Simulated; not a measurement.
# Ni2Cl4, r2SCAN: a self-consistent calculation at fixed positions

Program: an electronic-structure code (development build), plane waves with its own PAW datasets. The cell is a known structure type with other elements put in, at an estimated volume. It was generated, and needn't be a real material.

## Input

Lengths are in Å, energies in eV and positions fractional. Keys for the starting density, mixing and convergence are left out.

```yaml
crystal:
  lattice:
    - [5.65469515, 0.0, 0.0]
    - [0.0, 5.65469515, 0.0]
    - [0.0, 0.0, 3.71712334]
  atoms:
    - { symbol: Ni, position: [0.0, 0.0, 0.0], spin: 2.0 }
    - { symbol: Ni, position: [0.5, 0.5, 0.5], spin: -2.0 }
    - { symbol: Cl, position: [0.304, 0.304, 0.0] }
    - { symbol: Cl, position: [0.696, 0.696, 0.0] }
    - { symbol: Cl, position: [0.804, 0.196, 0.5] }
    - { symbol: Cl, position: [0.196, 0.804, 0.5] }
kpoints:
  mp_grid: { grid: [3, 3, 5], shift: [0.5, 0.5, 0.0] }
magnetization:
  spin_polarized: true
scf:
  occupations: { method: fermi_dirac }
hamiltonian:
  pseudopotentials: { kind: paw }
  xc: r2scan
basis:
  ecutwfc: 500
```

## Result

- Free energy: -16030.5895 eV per cell, -2671.7649 eV per atom (its zero depends on the PAW datasets)
- Energy extrapolated to zero smearing: -16030.5894 eV per cell
- Valence electrons: 64
- k-points at the start of the run: 12
- Spin: collinear
- Total spin moment of the cell: about 0.0 μB

Electrons near each atom are the smooth valence density's integral over a sphere (radii in Å: Ni 1.38, Cl 1.28). The spheres may overlap, only waves up to 11 Å⁻¹ are summed, and the values aren't ionic charges. The spin moments are the program's own, from other spheres that don't overlap.

| Atom | Electrons | Spin moment, μB |
|---|---|---|
| Ni 1 | 17.13 | 1.59 |
| Ni 2 | 17.13 | -1.59 |
| Cl 3 | 6.27 | -0.05 |
| Cl 4 | 6.27 | -0.05 |
| Cl 5 | 6.27 | 0.05 |
| Cl 6 | 6.27 | 0.05 |

Long-wave Fourier components of the smooth valence density, as its integral over the cell times exp(-iG·r), in electrons:

| h k l | d, Å | Re | Im |
|---|---|---|---|
| 1 1 0 | 3.998 | 31.8 | 0.00 |
| 1 -1 0 | 3.998 | 31.8 | 0.00 |
| 0 1 1 | 3.106 | 22.4 | 0.00 |
| 0 1 -1 | 3.106 | 22.4 | 0.00 |
| 1 0 1 | 3.106 | 22.4 | 0.00 |
| 1 0 -1 | 3.106 | 22.4 | 0.00 |
| 0 2 0 | 2.827 | 16.3 | 0.00 |
| 2 0 0 | 2.827 | 16.3 | 0.00 |
| 1 1 1 | 2.722 | -10.7 | 0.00 |
| 1 1 -1 | 2.722 | -10.7 | 0.00 |
| 1 -1 1 | 2.722 | 10.7 | 0.00 |
| 1 -1 -1 | 2.722 | 10.7 | 0.00 |
| 1 2 0 | 2.529 | 6.24 | 0.00 |
| 1 -2 0 | 2.529 | -6.24 | 0.00 |

This state isn't known to be the ground state.
